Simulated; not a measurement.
# Rh3SiTb, PBE: a self-consistent calculation at fixed positions

Program: an electronic-structure code (development build), plane waves with its own PAW datasets. The cell is a slab in vacuum. It was generated, and needn't be a real material.

## Input

Lengths are in Å, energies in eV and positions fractional. Keys for the starting density, mixing and convergence are left out.

```yaml
crystal:
  lattice:
    - [4.278067, 0.0, 0.0]
    - [-0.015971, 4.279489, 0.0]
    - [0.0, 0.0, 17.814565]
  atoms:
    - { symbol: Rh, position: [0.497512, 0.000998, 0.06411], spin: 1.0 }
    - { symbol: Rh, position: [0.527696, 0.516798, 0.182662], spin: 1.0 }
    - { symbol: Rh, position: [0.996399, 0.506569, 0.059313], spin: 1.0 }
    - { symbol: Si, position: [0.476905, 0.512653, 0.060698] }
    - { symbol: Tb, position: [0.000237, 0.02196, 0.170927], spin: 6.0 }
kpoints:
  mp_grid: { grid: [4, 4, 1], shift: [0.0, 0.0, 0.0] }
magnetization:
  spin_polarized: true
scf:
  occupations: { method: fermi_dirac, width: 0.1491 }
hamiltonian:
  pseudopotentials: { kind: paw }
  xc: pbe
basis:
  ecutwfc: 420
```

## Result

- Free energy: -29787.3251 eV per cell, -5957.4650 eV per atom (its zero depends on the PAW datasets)
- Energy extrapolated to zero smearing: -29787.0326 eV per cell
- Valence electrons: 74
- k-points at the start of the run: 10
- Spin: collinear
- Total spin moment of the cell: about 6.1 μB

Electrons near each atom are the smooth valence density's integral over a sphere (radii in Å: Rh 1.40, Si 1.40, Tb 1.40). The spheres may overlap, only waves up to 11 Å⁻¹ are summed, and the values aren't ionic charges. The spin moments are the program's own, from other spheres that don't overlap.

| Atom | Electrons | Spin moment, μB |
|---|---|---|
| Rh 1 | 16.58 | 0.03 |
| Rh 2 | 16.30 | 0.02 |
| Rh 3 | 16.56 | 0.03 |
| Si 4 | 5.29 | 0.00 |
| Tb 5 | 16.77 | 5.88 |

Long-wave Fourier components of the smooth valence density, as its integral over the cell times exp(-iG·r), in electrons:

| h k l | d, Å | Re | Im |
|---|---|---|---|
| 0 0 1 | 17.815 | 50.4 | -45.7 |
| 0 0 2 | 8.907 | 5.22 | -51.7 |
| 0 0 3 | 5.938 | -17.6 | -24.5 |
| 0 0 4 | 4.454 | -7.25 | -2.52 |
| 0 1 0 | 4.279 | -1.29 | 0.10 |
| 1 0 0 | 4.278 | -1.04 | 2.08 |
| 0 1 1 | 4.161 | -0.93 | 0.41 |
| 0 1 -1 | 4.161 | -0.54 | 0.06 |
| 1 0 1 | 4.160 | 1.68 | 1.39 |
| 1 0 -1 | 4.160 | -2.33 | 0.05 |
| 0 1 2 | 3.857 | -0.84 | -0.48 |
| 0 1 -2 | 3.857 | -0.54 | 1.61 |
| 1 0 2 | 3.856 | 1.72 | -1.78 |
| 1 0 -2 | 3.856 | -1.27 | -1.45 |

This state isn't known to be the ground state. An open f shell has many self-consistent states, and a run often ends in a higher one.
